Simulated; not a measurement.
# Ni4As4S4, a composed functional: a self-consistent calculation at fixed positions

Program: an electronic-structure code (development build), plane waves with its own PAW datasets. The cell is a known structure type with other elements put in, then strained and with its atoms displaced. It was generated, and needn't be a real material.

## Input

Lengths are in Å, energies in eV and positions fractional. Keys for the starting density, mixing and convergence are left out.

```yaml
crystal:
  lattice:
    - [5.682215, 0.049867, 0.002883]
    - [0.049867, 5.558304, 0.039118]
    - [0.002883, 0.039118, 5.560222]
  atoms:
    - { symbol: Ni, position: [0.996485, 0.997873, 0.987052] }
    - { symbol: Ni, position: [0.510302, 0.989926, 0.495376] }
    - { symbol: Ni, position: [0.494825, 0.504733, 0.013765] }
    - { symbol: Ni, position: [0.992664, 0.512247, 0.511352] }
    - { symbol: As, position: [0.608154, 0.647414, 0.611478] }
    - { symbol: As, position: [0.85765, 0.359264, 0.124993] }
    - { symbol: As, position: [0.085127, 0.892395, 0.372022] }
    - { symbol: As, position: [0.361062, 0.162179, 0.859075] }
    - { symbol: S, position: [0.38355, 0.345976, 0.362113] }
    - { symbol: S, position: [0.114714, 0.660407, 0.894795] }
    - { symbol: S, position: [0.878312, 0.100337, 0.61752] }
    - { symbol: S, position: [0.618975, 0.907679, 0.101623] }
kpoints:
  mp_grid: { grid: [3, 3, 3], shift: [0.5, 0.5, 0.0] }
magnetization:
  spin_polarized: false
scf:
  occupations: { method: fermi_dirac }
  lower_state_search: "off"
hamiltonian:
  pseudopotentials: { kind: paw }
  xc:
    exchange: { pbe: { weight: 1.0, kappa: 1.16, mu: 0.1481 } }
    correlation: pbesol
basis:
  ecutwfc: 420
```

## Result

- Free energy: -46147.0078 eV per cell, -3845.5840 eV per atom (its zero depends on the PAW datasets)
- Energy extrapolated to zero smearing: -46146.9257 eV per cell
- Valence electrons: 156
- k-points at the start of the run: 14
- Spin: not polarised

Electrons near each atom are the smooth valence density's integral over a sphere (radii in Å: Ni 1.38, As 1.40, S 1.32). The spheres may overlap, only waves up to 11 Å⁻¹ are summed, and the values aren't ionic charges.

| Atom | Electrons |
|---|---|
| Ni 1 | 18.56 |
| Ni 2 | 18.37 |
| Ni 3 | 18.15 |
| Ni 4 | 17.83 |
| As 5 | 14.30 |
| As 6 | 14.12 |
| As 7 | 14.37 |
| As 8 | 14.16 |
| S 9 | 5.45 |
| S 10 | 5.53 |
| S 11 | 5.63 |
| S 12 | 5.43 |

Long-wave Fourier components of the smooth valence density, as the integral over the cell of the density times exp(-iG·r), in electrons:

| h k l | d, Å | Re | Im |
|---|---|---|---|
| 1 0 0 | 5.681 | 0.85 | 3.57 |
| 0 0 1 | 5.560 | -0.66 | 0.16 |
| 0 1 0 | 5.557 | 3.40 | 0.35 |
| 1 1 0 | 4.008 | 2.12 | -10.2 |
| 1 0 1 | 3.975 | 3.88 | -15.5 |
| 1 0 -1 | 3.972 | -3.35 | 10.0 |
| 0 1 1 | 3.958 | -3.31 | -18.2 |
| 1 -1 0 | 3.938 | 7.37 | -12.8 |
| 0 1 -1 | 3.903 | -1.22 | -19.1 |
| 1 1 1 | 3.268 | 40.3 | -12.4 |
| 1 1 -1 | 3.235 | 40.7 | 15.0 |
| 1 -1 -1 | 3.228 | 36.5 | -10.7 |
| 1 -1 1 | 3.199 | 34.2 | 9.38 |
| 2 0 0 | 2.841 | 56.5 | 1.96 |

This state isn't known to be the ground state. Spin polarisation was switched off, and a magnetic state may lie much lower.
